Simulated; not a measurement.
# BiS4Cd, a composed functional: a self-consistent calculation at fixed positions

Program: an electronic-structure code (development build), plane waves with its own PAW datasets. The cell is a known structure type with other elements put in, at an estimated volume, with no exact symmetry. It was generated, and needn't be a real material.

## Input

Lengths are in Å, energies in eV and positions fractional. Keys for the starting density, mixing and convergence are left out.

```yaml
crystal:
  lattice:
    - [-0.01915306, -0.06321582, 4.31807655]
    - [5.81914993, -5.83572433, 2.21744955]
    - [5.81861175, 5.81603208, -2.26822906]
  atoms:
    - { symbol: Bi, position: [0.105903, 0.014557, 0.996908] }
    - { symbol: S, position: [0.416637, 0.025461, 0.321298] }
    - { symbol: S, position: [0.563149, 0.275067, 0.996171] }
    - { symbol: S, position: [0.132649, 0.003818, 0.703227] }
    - { symbol: S, position: [0.830013, 0.710318, 0.028401] }
    - { symbol: Cd, position: [0.664127, 0.463261, 0.478297] }
kpoints:
  mp_grid: { grid: [5, 3, 3], shift: [0.5, 0.0, 0.5] }
magnetization:
  spin_polarized: false
scf:
  occupations: { method: fermi_dirac, width: 0.1272 }
  lower_state_search: "off"
hamiltonian:
  pseudopotentials: { kind: paw }
  xc: { exchange: { rpbe: 0.73, pbe: 0.27 }, correlation: lyp }
basis:
  ecutwfc: 420
```

## Result

- Free energy: -24267.8901 eV per cell, -4044.6484 eV per atom (its zero depends on the PAW datasets)
- Energy extrapolated to zero smearing: -24267.5294 eV per cell
- Valence electrons: 59
- k-points at the start of the run: 23
- Spin: not polarised

Electrons near each atom are the smooth valence density's integral over a sphere (radii in Å: Bi 1.40, S 1.32, Cd 1.40). The spheres may overlap, only waves up to 11 Å⁻¹ are summed, and the values aren't ionic charges.

| Atom | Electrons |
|---|---|
| Bi 1 | 12.58 |
| S 2 | 4.88 |
| S 3 | 4.93 |
| S 4 | 4.97 |
| S 5 | 4.83 |
| Cd 6 | 18.47 |

Long-wave Fourier components of the smooth valence density, as its integral over the cell times exp(-iG·r), in electrons:

| h k l | d, Å | Re | Im |
|---|---|---|---|
| 0 1 0 | 8.225 | 3.66 | -6.57 |
| 0 0 1 | 8.195 | 1.67 | -2.80 |
| 0 1 1 | 5.819 | 23.4 | 6.14 |
| 0 1 -1 | 5.792 | 23.7 | 0.00 |
| 0 2 0 | 4.112 | 24.4 | 3.19 |
| 0 0 2 | 4.098 | 26.9 | 4.39 |
| 1 1 -1 | 4.084 | -4.59 | 4.97 |
| 1 0 -1 | 4.059 | 11.4 | -19.4 |
| 1 1 0 | 4.035 | 15.5 | -18.1 |
| 1 0 0 | 4.007 | -2.60 | 7.41 |
| 0 2 1 | 3.682 | -12.9 | -9.28 |
| 0 1 2 | 3.674 | -8.57 | -6.62 |
| 0 2 -1 | 3.669 | -12.5 | -7.57 |
| 0 1 -2 | 3.661 | -13.8 | -1.43 |

This state isn't known to be the ground state.
